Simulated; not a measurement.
# Cs2Cr2Cl6, r2SCAN: a self-consistent calculation at fixed positions

Program: an electronic-structure code (development build), plane waves with its own PAW datasets. The cell is strained, with displaced atoms. It was generated, and needn't be a real material.

## Input

Lengths are in Å, energies in eV and positions fractional. Keys for the starting density, mixing and convergence are left out.

```yaml
crystal:
  lattice:
    - [3.622643, 6.24188, 0.052148]
    - [-3.700978, 6.287106, 0.093932]
    - [-0.035841, 0.072344, 6.276083]
  atoms:
    - { symbol: Cs, position: [0.32774, 0.342007, 0.7666] }
    - { symbol: Cs, position: [0.677288, 0.658218, 0.240347] }
    - { symbol: Cr, position: [0.001538, 0.001095, 0.992533] }
    - { symbol: Cr, position: [0.98855, 0.999172, 0.516183] }
    - { symbol: Cl, position: [0.153141, 0.684693, 0.289891] }
    - { symbol: Cl, position: [0.31442, 0.840999, 0.773114] }
    - { symbol: Cl, position: [0.160655, 0.156841, 0.269918] }
    - { symbol: Cl, position: [0.856559, 0.302175, 0.780657] }
    - { symbol: Cl, position: [0.693394, 0.15437, 0.257036] }
    - { symbol: Cl, position: [0.8464, 0.840372, 0.780973] }
kpoints:
  mp_grid: { grid: [3, 3, 3], shift: [0.5, 0.0, 0.0] }
magnetization:
  spin_polarized: false
scf:
  occupations: { method: fermi_dirac }
  lower_state_search: "off"
hamiltonian:
  pseudopotentials: { kind: paw }
  xc: r2scan
basis:
  ecutwfc: 500
```

## Result

- Free energy: -24651.3973 eV per cell, -2465.1397 eV per atom (its zero depends on the PAW datasets)
- Energy extrapolated to zero smearing: -24651.1758 eV per cell
- Valence electrons: 88
- k-points at the start of the run: 14
- Spin: not polarised

Electrons near each atom are the smooth valence density's integral over a sphere (radii in Å: Cs 1.40, Cr 1.40, Cl 1.28). The spheres may overlap, only waves up to 11 Å⁻¹ are summed, and the values aren't ionic charges.

| Atom | Electrons |
|---|---|
| Cs 1 | 6.67 |
| Cs 2 | 6.67 |
| Cr 3 | 13.12 |
| Cr 4 | 12.99 |
| Cl 5 | 6.23 |
| Cl 6 | 6.24 |
| Cl 7 | 6.22 |
| Cl 8 | 6.28 |
| Cl 9 | 6.24 |
| Cl 10 | 6.26 |

Long-wave Fourier components of the smooth valence density, as its integral over the cell times exp(-iG·r), in electrons:

| h k l | d, Å | Re | Im |
|---|---|---|---|
| 0 1 0 | 6.356 | 26.6 | -0.05 |
| 1 0 0 | 6.288 | 28.2 | 0.57 |
| 0 0 1 | 6.274 | 1.83 | 1.73 |
| 1 1 0 | 6.263 | 26.7 | 0.93 |
| 0 1 1 | 4.514 | 1.25 | 1.59 |
| 1 1 1 | 4.485 | -1.80 | -0.05 |
| 1 0 1 | 4.446 | 1.67 | 2.98 |
| 1 0 -1 | 4.437 | -2.53 | -0.57 |
| 0 1 -1 | 4.418 | -0.72 | -2.06 |
| 1 1 -1 | 4.382 | 1.10 | -4.11 |
| 1 -1 0 | 3.661 | 20.6 | 1.25 |
| 1 2 0 | 3.646 | 20.3 | 0.10 |
| 2 1 0 | 3.608 | 20.2 | 1.46 |
| 1 2 1 | 3.188 | 1.35 | 0.36 |

This state isn't known to be the ground state.
